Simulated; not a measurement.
# Na4Mg2Pb2CdCl2, PBE: a self-consistent calculation at fixed positions

Program: an electronic-structure code (development build), plane waves with its own PAW datasets. The cell is a stack of two films. It was generated, and needn't be a real material.

## Input

Lengths are in Å, energies in eV and positions fractional. Keys for the starting density, mixing and convergence are left out.

```yaml
crystal:
  lattice:
    - [4.521202, -0.122848, 0.052522]
    - [-2.40245, 5.558113, -0.089019]
    - [0.158982, -0.164519, 13.458493]
  atoms:
    - { symbol: Na, position: [0.766878, 0.096827, 0.065609] }
    - { symbol: Na, position: [0.002439, 0.693178, 0.436518] }
    - { symbol: Na, position: [0.679313, 0.058463, 0.296625] }
    - { symbol: Na, position: [0.012056, 0.766073, 0.663964] }
    - { symbol: Mg, position: [0.319103, 0.399757, 0.552429] }
    - { symbol: Mg, position: [0.410145, 0.411182, 0.166569] }
    - { symbol: Pb, position: [0.675256, 0.038554, 0.567206] }
    - { symbol: Pb, position: [0.021331, 0.744379, 0.20278] }
    - { symbol: Cd, position: [0.515371, 0.667382, 0.886345] }
    - { symbol: Cl, position: [0.154554, 0.995674, 0.827338] }
    - { symbol: Cl, position: [0.855652, 0.403429, 0.955677] }
kpoints:
  mp_grid: { grid: [5, 4, 2], shift: [0.0, 0.5, 0.5] }
magnetization:
  spin_polarized: false
scf:
  occupations: { method: gaussian, width: 0.0805 }
  lower_state_search: "off"
hamiltonian:
  pseudopotentials: { kind: paw }
  xc: pbe
total_charge: 2
basis:
  ecutwfc: 420
```

## Result

- Free energy: -44030.1428 eV per cell, -4002.7403 eV per atom (its zero depends on the PAW datasets)
- Energy extrapolated to zero smearing: -44030.1352 eV per cell
- Valence electrons: 116
- k-points at the start of the run: 20
- Spin: not polarised

Electrons near each atom are the smooth valence density's integral over a sphere (radii in Å: Na 1.40, Mg 1.40, Pb 1.40, Cd 1.40, Cl 1.28). The spheres may overlap, only waves up to 11 Å⁻¹ are summed, and the values aren't ionic charges.

| Atom | Electrons |
|---|---|
| Na 1 | 8.38 |
| Na 2 | 8.24 |
| Na 3 | 8.23 |
| Na 4 | 8.32 |
| Mg 5 | 8.71 |
| Mg 6 | 8.73 |
| Pb 7 | 11.96 |
| Pb 8 | 11.99 |
| Cd 9 | 18.34 |
| Cl 10 | 6.08 |
| Cl 11 | 6.13 |

Long-wave Fourier components of the smooth valence density, as its integral over the cell times exp(-iG·r), in electrons:

| h k l | d, Å | Re | Im |
|---|---|---|---|
| 0 0 1 | 13.453 | 4.67 | 0.22 |
| 0 0 2 | 6.727 | 5.52 | -5.63 |
| 0 1 0 | 5.490 | 0.82 | 18.8 |
| 0 1 -1 | 5.124 | -1.55 | 3.02 |
| 0 1 1 | 5.043 | -17.0 | 1.41 |
| 0 0 3 | 4.484 | -21.3 | 31.2 |
| 0 1 -2 | 4.301 | 8.82 | -5.13 |
| 1 -1 0 | 4.256 | 2.46 | 6.19 |
| 0 1 2 | 4.207 | -21.5 | -17.3 |
| 1 0 0 | 4.101 | -2.21 | 10.6 |
| 1 -1 1 | 4.093 | 0.32 | 16.9 |
| 1 -1 -1 | 4.023 | 13.4 | -1.15 |
| 1 0 1 | 3.936 | -4.81 | -2.13 |
| 1 0 -1 | 3.910 | -15.1 | 11.4 |

This state isn't known to be the ground state.
